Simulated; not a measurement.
# Yb2Se2, PBE with spin-orbit coupling: a self-consistent calculation at fixed positions

Program: an electronic-structure code (development build), plane waves with its own PAW datasets. The cell matches entry 1539317 of the Crystallography Open Database, at 0.983 times its volume per atom.

## Input

Lengths are in Å, energies in eV and positions fractional. Keys for the starting density, mixing and convergence are left out.

```yaml
crystal:
  lattice:
    - [2.92245061, 2.92245061, 5.84490123]
    - [5.84490123, 2.92245061, 2.92245061]
    - [2.92245061, 5.84490123, 2.92245061]
  atoms:
    - { symbol: Yb, position: [0.25, 0.25, 0.25], spin: 1, spin_axis: [0.40825, 0.8165, 0.40825] }
    - { symbol: Yb, position: [0.75, 0.75, 0.75], spin: 1, spin_axis: [0.40825, 0.8165, 0.40825] }
    - { symbol: Se, position: [0.0, 0.0, 0.0] }
    - { symbol: Se, position: [0.5, 0.5, 0.5] }
kpoints:
  mp_grid: { grid: [5, 5, 5], shift: [0.5, 0.5, 0.5] }
magnetization:
  noncollinear: true
  spin_orbit: true
scf:
  occupations: { method: fermi_dirac }
hamiltonian:
  pseudopotentials: { kind: paw_fr }
  xc: pbe
basis:
  ecutwfc: 420
```

## Result

- Free energy: -38568.1568 eV per cell, -9642.0392 eV per atom (its zero depends on the PAW datasets)
- Energy extrapolated to zero smearing: -38568.0805 eV per cell
- Valence electrons: 80
- k-points at the start of the run: 39
- Spin: spinor wavefunctions, with every site's spin moment under 0.01 μB

Electrons near each atom are the smooth valence density's integral over a sphere (radii in Å: Yb 1.40, Se 1.40). The spheres may overlap, only waves up to 11 Å⁻¹ are summed, and the values aren't ionic charges.

| Atom | Electrons |
|---|---|
| Yb 1 | 22.07 |
| Yb 2 | 22.07 |
| Se 3 | 15.20 |
| Se 4 | 15.20 |

Long-wave Fourier components of the smooth valence density, as its integral over the cell times exp(-iG·r), in electrons:

| h k l | d, Å | Re | Im |
|---|---|---|---|
| 0 1 1 | 3.375 | -11.6 | 0.00 |
| 1 0 1 | 3.375 | -11.6 | 0.00 |
| 1 1 0 | 3.375 | -11.6 | 0.00 |
| 2 2 2 | 3.375 | -11.6 | 0.00 |
| 1 1 2 | 2.922 | 53.9 | 0.00 |
| 2 1 1 | 2.922 | 53.9 | 0.00 |
| 1 2 1 | 2.922 | 53.9 | 0.00 |
| 0 1 -1 | 2.067 | 40.7 | 0.00 |
| 1 0 -1 | 2.067 | 40.7 | 0.00 |
| 1 -1 0 | 2.067 | 40.7 | 0.00 |
| 3 2 3 | 2.067 | 40.7 | 0.00 |
| 3 3 2 | 2.067 | 40.7 | 0.00 |
| 2 3 3 | 2.067 | 40.7 | 0.00 |
| 0 0 2 | 1.762 | -7.06 | 0.00 |

This state isn't known to be the ground state.
